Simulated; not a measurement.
# Be2K2F8Pb, PBE: a self-consistent calculation at fixed positions

Program: an electronic-structure code (development build), plane waves with its own PAW datasets. The cell is strained, with displaced atoms. It was generated, and needn't be a real material.

## Input

Lengths are in Å, energies in eV and positions fractional. Keys for the starting density, mixing and convergence are left out.

```yaml
crystal:
  lattice:
    - [5.476441, -0.25319, -0.134229]
    - [-2.95749, 5.118949, 0.140064]
    - [-2.979455, 1.896228, 6.873374]
  atoms:
    - { symbol: Be, position: [0.431032, 0.613051, 0.233661] }
    - { symbol: Be, position: [0.5883, 0.387894, 0.793084] }
    - { symbol: K, position: [0.229179, 0.804088, 0.604475] }
    - { symbol: K, position: [0.813315, 0.206158, 0.396789] }
    - { symbol: F, position: [0.350602, 0.669987, 0.011068] }
    - { symbol: F, position: [0.684093, 0.375784, 0.006019] }
    - { symbol: Pb, position: [0.992591, 0.998876, 0.999275] }
    - { symbol: F, position: [0.272684, 0.711968, 0.290476] }
    - { symbol: F, position: [0.307143, 0.278734, 0.284615] }
    - { symbol: F, position: [0.720969, 0.707892, 0.296562] }
    - { symbol: F, position: [0.711919, 0.268095, 0.701577] }
    - { symbol: F, position: [0.241199, 0.266642, 0.705156] }
    - { symbol: F, position: [0.732386, 0.734791, 0.717731] }
kpoints:
  mp_grid: { grid: [4, 4, 3], shift: [0.0, 0.5, 0.5] }
magnetization:
  spin_polarized: false
scf:
  occupations: { method: fermi_dirac }
  lower_state_search: "off"
hamiltonian:
  pseudopotentials: { kind: paw }
  xc: pbe
basis:
  ecutwfc: 420
```

## Result

- Free energy: -21649.1848 eV per cell, -1665.3219 eV per atom (its zero depends on the PAW datasets)
- Energy extrapolated to zero smearing: -21649.1848 eV per cell
- Valence electrons: 92
- k-points at the start of the run: 24
- Spin: not polarised

Electrons near each atom are the smooth valence density's integral over a sphere (radii in Å: Be 1.31, K 1.40, F 0.96, Pb 1.40). The spheres may overlap, only waves up to 11 Å⁻¹ are summed, and the values aren't ionic charges.

| Atom | Electrons |
|---|---|
| Be 1 | 7.48 |
| Be 2 | 5.09 |
| K 3 | 7.83 |
| K 4 | 7.85 |
| F 5 | 6.76 |
| F 6 | 6.77 |
| Pb 7 | 11.63 |
| F 8 | 6.76 |
| F 9 | 6.74 |
| F 10 | 6.86 |
| F 11 | 6.72 |
| F 12 | 6.75 |
| F 13 | 6.73 |

Long-wave Fourier components of the smooth valence density, as its integral over the cell times exp(-iG·r), in electrons:

| h k l | d, Å | Re | Im |
|---|---|---|---|
| 0 0 1 | 6.774 | 3.22 | -0.76 |
| 1 -1 -1 | 4.896 | 3.26 | -0.50 |
| 0 1 0 | 4.803 | -1.29 | 0.85 |
| 0 1 1 | 4.517 | 5.90 | 4.63 |
| 1 0 0 | 4.473 | -0.86 | 0.92 |
| 1 -1 0 | 4.371 | 7.96 | 0.96 |
| 1 0 -1 | 4.245 | 7.25 | -0.63 |
| 1 -1 -2 | 3.659 | -4.15 | -1.42 |
| 0 1 -1 | 3.508 | -5.27 | -1.24 |
| 0 0 2 | 3.387 | -8.71 | -1.25 |
| 1 0 1 | 3.370 | -3.81 | 2.85 |
| 0 1 2 | 3.190 | 10.6 | 0.03 |
| 1 0 -2 | 3.092 | 14.2 | 0.19 |
| 1 -1 1 | 3.063 | 13.4 | -0.60 |

This state isn't known to be the ground state.
